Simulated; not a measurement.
# K5, PBE: a self-consistent calculation at fixed positions

Program: an electronic-structure code (development build), plane waves with its own PAW datasets. The system is an isolated atom, molecule or cluster in a periodic box.

## Input

Lengths are in Å, energies in eV and positions fractional. Keys for the starting density, mixing and convergence are left out.

```yaml
crystal:
  lattice:
    - [13.543203, 0.0, 0.0]
    - [0.0, 13.450478, 0.0]
    - [0.0, 0.0, 12.803442]
  atoms:
    - { symbol: K, position: [0.439934137, 0.597578503, 0.374992199], spin: 0.2 }
    - { symbol: K, position: [0.685011, 0.494640442, 0.316100444], spin: 0.2 }
    - { symbol: K, position: [0.314989, 0.426626726, 0.560686316], spin: 0.2 }
    - { symbol: K, position: [0.560794378, 0.32694194, 0.493114076], spin: 0.2 }
    - { symbol: K, position: [0.341391617, 0.67305806, 0.683899556], spin: 0.2 }
kpoints:
  mp_grid: { grid: [1, 1, 1], shift: [0.0, 0.0, 0.0] }
magnetization:
  spin_polarized: true
scf:
  occupations: { method: gaussian, width: 0.0247 }
hamiltonian:
  pseudopotentials: { kind: paw }
  xc: pbe
basis:
  ecutwfc: 420
```

## Result

- Free energy: -7686.0190 eV per cell, -1537.2038 eV per atom (its zero depends on the PAW datasets)
- Energy extrapolated to zero smearing: -7686.0190 eV per cell
- Valence electrons: 45
- k-points at the start of the run: 1
- Spin: collinear
- Total spin moment of the cell: about 1.0 μB

Electrons near each atom are the smooth valence density's integral over a sphere (radii in Å: K 1.40). The spheres may overlap, only waves up to 11 Å⁻¹ are summed, and the values aren't ionic charges. The spin moments are the program's own, from other spheres that don't overlap.

| Atom | Electrons | Spin moment, μB |
|---|---|---|
| K 1 | 7.81 | 0.05 |
| K 2 | 7.81 | 0.02 |
| K 3 | 7.82 | 0.04 |
| K 4 | 7.81 | 0.05 |
| K 5 | 7.81 | 0.01 |

Long-wave Fourier components of the smooth valence density, as its integral over the cell times exp(-iG·r), in electrons:

| h k l | d, Å | Re | Im |
|---|---|---|---|
| 1 0 0 | 13.543 | -27.6 | -7.18 |
| 0 1 0 | 13.450 | -31.4 | 0.81 |
| 0 0 1 | 12.803 | -29.6 | -3.26 |
| 1 1 0 | 9.543 | 25.7 | 3.57 |
| 1 -1 0 | 9.543 | 10.8 | 3.46 |
| 1 0 1 | 9.304 | 33.4 | 9.40 |
| 1 0 -1 | 9.304 | 5.20 | 2.38 |
| 0 1 1 | 9.274 | 17.8 | 10.5 |
| 0 1 -1 | 9.274 | 22.9 | -1.74 |
| 1 1 1 | 7.652 | -25.8 | -9.78 |
| 1 1 -1 | 7.652 | -5.82 | -6.14 |
| 1 -1 1 | 7.652 | -19.8 | -8.44 |
| 1 -1 -1 | 7.652 | 1.54 | 5.69 |
| 2 0 0 | 6.772 | -2.37 | 6.90 |

This state isn't known to be the ground state.
